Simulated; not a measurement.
# Cu4Nd4Mg2, PBE: a self-consistent calculation at fixed positions

Program: an electronic-structure code (development build), plane waves with its own PAW datasets. The cell matches entry 7222592 of the Crystallography Open Database, at 0.974 times its volume per atom.

## Input

Lengths are in Å, energies in eV and positions fractional. Keys for the starting density, mixing and convergence are left out.

```yaml
crystal:
  lattice:
    - [7.715245, 0.0, 0.0]
    - [0.0, 7.715245, 0.0]
    - [0.0, 0.0, 3.806967]
  atoms:
    - { symbol: Cu, position: [0.3783, 0.8783, 0.0] }
    - { symbol: Cu, position: [0.1217, 0.3783, 0.0] }
    - { symbol: Cu, position: [0.6217, 0.1217, 0.0] }
    - { symbol: Cu, position: [0.8783, 0.6217, 0.0] }
    - { symbol: Nd, position: [0.17225, 0.67225, 0.5] }
    - { symbol: Nd, position: [0.32775, 0.17225, 0.5] }
    - { symbol: Nd, position: [0.82775, 0.32775, 0.5] }
    - { symbol: Nd, position: [0.67225, 0.82775, 0.5] }
    - { symbol: Mg, position: [0.0, 0.0, 0.0] }
    - { symbol: Mg, position: [0.5, 0.5, 0.0] }
kpoints:
  mp_grid: { grid: [3, 3, 5], shift: [0.0, 0.0, 0.5] }
magnetization:
  spin_polarized: false
scf:
  occupations: { method: fermi_dirac }
  lower_state_search: "off"
hamiltonian:
  pseudopotentials: { kind: paw }
  xc: pbe
basis:
  ecutwfc: 420
```

## Result

- Free energy: -59667.8118 eV per cell, -5966.7812 eV per atom (its zero depends on the PAW datasets)
- Energy extrapolated to zero smearing: -59666.6090 eV per cell
- Valence electrons: 152
- k-points at the start of the run: 9
- Spin: not polarised

Electrons near each atom are the smooth valence density's integral over a sphere (radii in Å: Cu 1.40, Nd 1.40, Mg 1.40). The spheres may overlap, only waves up to 11 Å⁻¹ are summed, and the values aren't ionic charges.

| Atom | Electrons |
|---|---|
| Cu 1 | 18.53 |
| Cu 2 | 18.53 |
| Cu 3 | 18.53 |
| Cu 4 | 18.53 |
| Nd 5 | 11.52 |
| Nd 6 | 11.52 |
| Nd 7 | 11.52 |
| Nd 8 | 11.52 |
| Mg 9 | 8.95 |
| Mg 10 | 8.95 |

Long-wave Fourier components of the smooth valence density, as its integral over the cell times exp(-iG·r), in electrons:

| h k l | d, Å | Re | Im |
|---|---|---|---|
| 1 1 0 | 5.455 | -28.2 | 0.00 |
| 1 -1 0 | 5.455 | -28.2 | 0.00 |
| 0 2 0 | 3.858 | -0.62 | 0.00 |
| 2 0 0 | 3.858 | -0.62 | 0.00 |
| 0 0 1 | 3.807 | 45.9 | 0.00 |
| 1 2 0 | 3.450 | 20.3 | 0.00 |
| 1 -2 0 | 3.450 | -20.3 | 0.00 |
| 2 1 0 | 3.450 | -20.3 | 0.00 |
| 2 -1 0 | 3.450 | 20.3 | 0.00 |
| 1 1 1 | 3.122 | -10.4 | 0.00 |
| 1 1 -1 | 3.122 | -10.4 | 0.00 |
| 1 -1 1 | 3.122 | -10.4 | 0.00 |
| 1 -1 -1 | 3.122 | -10.4 | 0.00 |
| 2 2 0 | 2.728 | 20.8 | 0.00 |

This state isn't known to be the ground state.
